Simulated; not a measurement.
# SrGaHSi, a composed functional: a self-consistent calculation at fixed positions

Program: an electronic-structure code (development build), plane waves with its own PAW datasets. The cell is strained, with displaced atoms. It was generated, and needn't be a real material.

## Input

Lengths are in Å, energies in eV and positions fractional. Keys for the starting density, mixing and convergence are left out.

```yaml
crystal:
  lattice:
    - [1.797539, 3.436818, 0.071962]
    - [-2.175962, 3.6553, 0.020704]
    - [0.061225, 0.063905, 4.865415]
  atoms:
    - { symbol: Sr, position: [0.973195, 0.010338, 0.014914] }
    - { symbol: Ga, position: [0.712875, 0.654939, 0.542808] }
    - { symbol: H, position: [0.7277, 0.670227, 0.902809] }
    - { symbol: Si, position: [0.326137, 0.280517, 0.465702] }
kpoints:
  mp_grid: { grid: [5, 5, 4], shift: [0.5, 0.5, 0.5] }
magnetization:
  spin_polarized: false
scf:
  occupations: { method: fermi_dirac }
  lower_state_search: "off"
hamiltonian:
  pseudopotentials: { kind: paw }
  xc: { exchange: { b88: 0.42, slater: 0.58 }, correlation: lda }
basis:
  ecutwfc: 420
```

## Result

- Free energy: -7911.1040 eV per cell, -1977.7760 eV per atom (its zero depends on the PAW datasets)
- Energy extrapolated to zero smearing: -7911.1015 eV per cell
- Valence electrons: 28
- k-points at the start of the run: 50
- Spin: not polarised

Electrons near each atom are the smooth valence density's integral over a sphere (radii in Å: Sr 1.40, Ga 1.40, H 0.66, Si 1.40). The spheres may overlap, only waves up to 11 Å⁻¹ are summed, and the values aren't ionic charges.

| Atom | Electrons |
|---|---|
| Sr 1 | 8.14 |
| Ga 2 | 12.57 |
| H 3 | 0.70 |
| Si 4 | 3.70 |

Long-wave Fourier components of the smooth valence density, as its integral over the cell times exp(-iG·r), in electrons:

| h k l | d, Å | Re | Im |
|---|---|---|---|
| 0 0 1 | 4.863 | -5.40 | 2.22 |
| 0 1 0 | 3.622 | -0.75 | 6.82 |
| 1 1 0 | 3.529 | -3.18 | -6.16 |
| 1 0 0 | 3.301 | 2.05 | 9.62 |
| 0 1 -1 | 2.920 | 11.9 | -3.99 |
| 1 1 1 | 2.896 | 12.7 | 3.69 |
| 0 1 1 | 2.890 | 6.58 | -7.77 |
| 1 1 -1 | 2.819 | 8.05 | 7.90 |
| 1 0 1 | 2.778 | 3.62 | -6.99 |
| 1 0 -1 | 2.686 | 8.76 | -5.27 |
| 0 0 2 | 2.431 | 10.9 | -3.98 |
| 1 2 0 | 2.126 | 10.5 | -1.05 |
| 1 1 2 | 2.029 | -4.21 | -2.75 |
| 0 1 -2 | 2.029 | -3.63 | 3.64 |

This state isn't known to be the ground state.
